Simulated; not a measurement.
# Cl12Ru4, PBE: a self-consistent calculation at fixed positions

Program: an electronic-structure code (development build), plane waves with its own PAW datasets. The cell is strained, with displaced atoms. It was generated, and needn't be a real material.

## Input

Lengths are in Å, energies in eV and positions fractional. Keys for the starting density, mixing and convergence are left out.

```yaml
crystal:
  lattice:
    - [10.418049, 0.014733, 0.029808]
    - [0.007848, 5.551483, -0.047661]
    - [0.01721, -0.051655, 6.022611]
  atoms:
    - { symbol: Cl, position: [0.563852, 0.248658, 0.600775] }
    - { symbol: Cl, position: [0.887931, 0.242809, 0.617779] }
    - { symbol: Cl, position: [0.093933, 0.713732, 0.388652] }
    - { symbol: Cl, position: [0.413009, 0.701011, 0.400727] }
    - { symbol: Ru, position: [0.24819, 0.010405, 0.290204] }
    - { symbol: Ru, position: [0.245073, 0.511593, 0.267592] }
    - { symbol: Ru, position: [0.744772, 0.01952, 0.736333] }
    - { symbol: Ru, position: [0.776855, 0.504528, 0.766675] }
    - { symbol: Cl, position: [0.406537, 0.216864, 0.095342] }
    - { symbol: Cl, position: [0.055544, 0.266263, 0.118289] }
    - { symbol: Cl, position: [0.907795, 0.781929, 0.885927] }
    - { symbol: Cl, position: [0.585176, 0.785366, 0.904017] }
    - { symbol: Cl, position: [0.231669, 0.221987, 0.596322] }
    - { symbol: Cl, position: [0.743444, 0.760384, 0.445262] }
    - { symbol: Cl, position: [0.27055, 0.768475, 0.98271] }
    - { symbol: Cl, position: [0.727851, 0.249367, 0.068174] }
kpoints:
  mp_grid: { grid: [2, 3, 3], shift: [0.5, 0.0, 0.5] }
magnetization:
  spin_polarized: false
scf:
  occupations: { method: fermi_dirac }
  lower_state_search: "off"
hamiltonian:
  pseudopotentials: { kind: paw }
  xc: pbe
basis:
  ecutwfc: 420
```

## Result

- Free energy: -36472.8714 eV per cell, -2279.5545 eV per atom (its zero depends on the PAW datasets)
- Energy extrapolated to zero smearing: -36472.6572 eV per cell
- Valence electrons: 148
- k-points at the start of the run: 9
- Spin: not polarised

Electrons near each atom are the smooth valence density's integral over a sphere (radii in Å: Cl 1.28, Ru 1.40). The spheres may overlap, only waves up to 11 Å⁻¹ are summed, and the values aren't ionic charges.

| Atom | Electrons |
|---|---|
| Cl 1 | 6.16 |
| Cl 2 | 6.74 |
| Cl 3 | 6.51 |
| Cl 4 | 6.28 |
| Ru 5 | 15.34 |
| Ru 6 | 15.59 |
| Ru 7 | 15.69 |
| Ru 8 | 15.52 |
| Cl 9 | 6.22 |
| Cl 10 | 6.13 |
| Cl 11 | 6.37 |
| Cl 12 | 6.22 |
| Cl 13 | 6.31 |
| Cl 14 | 6.29 |
| Cl 15 | 6.35 |
| Cl 16 | 6.25 |

Long-wave Fourier components of the smooth valence density, as the integral over the cell of the density times exp(-iG·r), in electrons:

| h k l | d, Å | Re | Im |
|---|---|---|---|
| 1 0 0 | 10.418 | 0.68 | 0.63 |
| 0 0 1 | 6.022 | -3.70 | 0.08 |
| 0 1 0 | 5.551 | 2.24 | -1.73 |
| 1 0 1 | 5.227 | -58.7 | 5.69 |
| 2 0 0 | 5.209 | -52.8 | 3.45 |
| 1 0 -1 | 5.201 | 57.4 | 3.96 |
| 1 1 0 | 4.905 | -1.77 | 0.80 |
| 1 -1 0 | 4.893 | -5.99 | 1.88 |
| 0 1 -1 | 4.117 | -3.61 | -3.23 |
| 0 1 1 | 4.047 | 2.60 | 3.44 |
| 2 0 1 | 3.951 | -0.98 | 2.07 |
| 2 0 -1 | 3.928 | 10.5 | 2.51 |
| 1 -1 1 | 3.831 | -2.71 | -0.37 |
| 1 1 -1 | 3.826 | 0.28 | 1.20 |

This state isn't known to be the ground state.
